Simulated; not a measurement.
# RhO2H4, r2SCANh: a self-consistent calculation at fixed positions

Program: an electronic-structure code (development build), plane waves with its own PAW datasets. The system is an isolated atom, molecule or cluster in a periodic box.

## Input

Lengths are in Å, energies in eV and positions fractional. Keys for the starting density, mixing and convergence are left out.

```yaml
crystal:
  lattice:
    - [14.652757, 0.0, 0.0]
    - [0.0, 14.652757, 0.0]
    - [0.0, 0.0, 14.652757]
  atoms:
    - { symbol: Rh, position: [0.5, 0.5, 0.5] }
    - { symbol: O, position: [0.5, 0.5, 0.640581744] }
    - { symbol: H, position: [0.5, 0.552959319, 0.680301233] }
    - { symbol: H, position: [0.5, 0.447040681, 0.680301233] }
    - { symbol: O, position: [0.5, 0.5, 0.359418256] }
    - { symbol: H, position: [0.5, 0.552959319, 0.319698767] }
    - { symbol: H, position: [0.5, 0.447040681, 0.319698767] }
kpoints:
  mp_grid: { grid: [1, 1, 1], shift: [0, 0, 0] }
magnetization:
  spin_polarized: false
scf:
  occupations: { method: fermi_dirac }
hamiltonian:
  pseudopotentials: { kind: paw }
  xc: r2scanh
basis:
  ecutwfc: 500
```

## Result

- Free energy: -7610.1079 eV per cell, -1087.1583 eV per atom (its zero depends on the PAW datasets)
- Valence electrons: 33
- k-points at the start of the run: 1
- Spin: not polarised

Electrons near each atom are the smooth valence density's integral over a sphere (radii in Å: Rh 1.40, O 0.95, H 0.66). The spheres may overlap, only waves up to 11 Å⁻¹ are summed, and the values aren't ionic charges.

| Atom | Electrons |
|---|---|
| Rh 1 | 16.14 |
| O 2 | 6.03 |
| H 3 | 1.04 |
| H 4 | 1.04 |
| O 5 | 6.03 |
| H 6 | 1.04 |
| H 7 | 1.04 |

Long-wave Fourier components of the smooth valence density, as its integral over the cell times exp(-iG·r), in electrons:

| h k l | d, Å | Re | Im |
|---|---|---|---|
| 0 0 1 | 14.653 | -26.2 | 0.00 |
| 0 1 0 | 14.653 | -32.2 | 0.00 |
| 1 0 0 | 14.653 | -32.3 | 0.00 |
| 0 1 1 | 10.361 | 25.5 | 0.00 |
| 0 1 -1 | 10.361 | 25.5 | 0.00 |
| 1 0 1 | 10.361 | 25.6 | 0.00 |
| 1 0 -1 | 10.361 | 25.6 | 0.00 |
| 1 1 0 | 10.361 | 31.5 | 0.00 |
| 1 -1 0 | 10.361 | 31.5 | 0.00 |
| 1 1 1 | 8.460 | -25.0 | 0.00 |
| 1 1 -1 | 8.460 | -25.0 | 0.00 |
| 1 -1 1 | 8.460 | -25.0 | 0.00 |
| 1 -1 -1 | 8.460 | -25.0 | 0.00 |
| 0 0 2 | 7.326 | 11.9 | 0.00 |

This state isn't known to be the ground state.
